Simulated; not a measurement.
# Li4N3O12, PBEsol: a self-consistent calculation at fixed positions

Program: an electronic-structure code (development build), plane waves with its own PAW datasets. The cell is a crystal's, with a point defect. It was generated, and needn't be a real material.

## Input

Lengths are in Å, energies in eV and positions fractional. Keys for the starting density, mixing and convergence are left out.

```yaml
crystal:
  lattice:
    - [-3.757226, -4.045986, -0.030085]
    - [-0.074186, 2.464062, -3.910576]
    - [3.68481, -5.657022, -3.772054]
  atoms:
    - { symbol: Li, position: [0.007397, 0.007126, 0.998464] }
    - { symbol: Li, position: [0.005264, 0.511633, 0.497095] }
    - { symbol: Li, position: [0.512573, 0.755627, 0.742803] }
    - { symbol: Li, position: [0.483855, 0.254329, 0.253895] }
    - { symbol: "N", position: [0.26141, 0.631831, 0.119792] }
    - { symbol: "N", position: [0.752064, 0.875174, 0.376996] }
    - { symbol: "N", position: [0.753977, 0.371257, 0.879389] }
    - { symbol: O, position: [0.259323, 0.873343, 0.869951] }
    - { symbol: O, position: [0.249266, 0.38389, 0.37158] }
    - { symbol: O, position: [0.263763, 0.119146, 0.120257] }
    - { symbol: O, position: [0.264125, 0.623357, 0.611605] }
    - { symbol: O, position: [0.237549, 0.368523, 0.87788] }
    - { symbol: O, position: [0.27091, 0.903821, 0.375464] }
    - { symbol: O, position: [0.745675, 0.61608, 0.639542] }
    - { symbol: O, position: [0.757057, 0.138666, 0.121658] }
    - { symbol: O, position: [0.744988, 0.403366, 0.368201] }
    - { symbol: O, position: [0.736831, 0.885166, 0.886449] }
    - { symbol: O, position: [0.751602, 0.104123, 0.624954] }
    - { symbol: O, position: [0.722592, 0.597751, 0.120829] }
kpoints:
  mp_grid: { grid: [4, 4, 3], shift: [0.0, 0.0, 0.0] }
magnetization:
  spin_polarized: false
scf:
  occupations: { method: tetrahedron }
  lower_state_search: "off"
hamiltonian:
  pseudopotentials: { kind: paw }
  xc: pbesol
basis:
  ecutwfc: 420
```

## Result

- Free energy: -8619.3401 eV per cell, -453.6495 eV per atom (its zero depends on the PAW datasets)
- Valence electrons: 99
- k-points at the start of the run: 26
- Spin: not polarised

Electrons near each atom are the smooth valence density's integral over a sphere (radii in Å: Li 1.40, N 1.02, O 0.95). The spheres may overlap, only waves up to 11 Å⁻¹ are summed, and the values aren't ionic charges.

| Atom | Electrons |
|---|---|
| Li 1 | 5.73 |
| Li 2 | 5.50 |
| Li 3 | 6.31 |
| Li 4 | 6.83 |
| N 5 | 3.92 |
| N 6 | 3.92 |
| N 7 | 3.94 |
| O 8 | 5.22 |
| O 9 | 5.25 |
| O 10 | 5.26 |
| O 11 | 5.21 |
| O 12 | 5.21 |
| O 13 | 5.22 |
| O 14 | 5.25 |
| O 15 | 5.23 |
| O 16 | 5.24 |
| O 17 | 5.24 |
| O 18 | 5.23 |
| O 19 | 5.22 |

Long-wave Fourier components of the smooth valence density, as its integral over the cell times exp(-iG·r), in electrons:

| h k l | d, Å | Re | Im |
|---|---|---|---|
| 0 0 1 | 7.511 | 3.99 | -3.34 |
| 1 0 0 | 4.972 | -2.99 | 3.79 |
| 1 0 1 | 4.690 | -3.51 | -0.92 |
| 0 1 0 | 4.261 | -2.87 | 2.07 |
| 1 -1 0 | 4.119 | -2.23 | 3.12 |
| 0 1 1 | 3.887 | -0.86 | -3.83 |
| 1 -1 1 | 3.765 | -2.85 | -3.76 |
| 1 0 -1 | 3.756 | 3.03 | -2.54 |
| 0 0 2 | 3.756 | 1.15 | 3.64 |
| 0 1 -1 | 3.549 | 16.9 | -2.75 |
| 1 -1 -1 | 3.475 | 16.4 | 0.29 |
| 1 0 2 | 3.412 | 16.5 | 0.07 |
| 0 1 2 | 2.978 | 2.71 | 2.83 |
| 1 -1 2 | 2.916 | 1.67 | 3.40 |

This state isn't known to be the ground state.
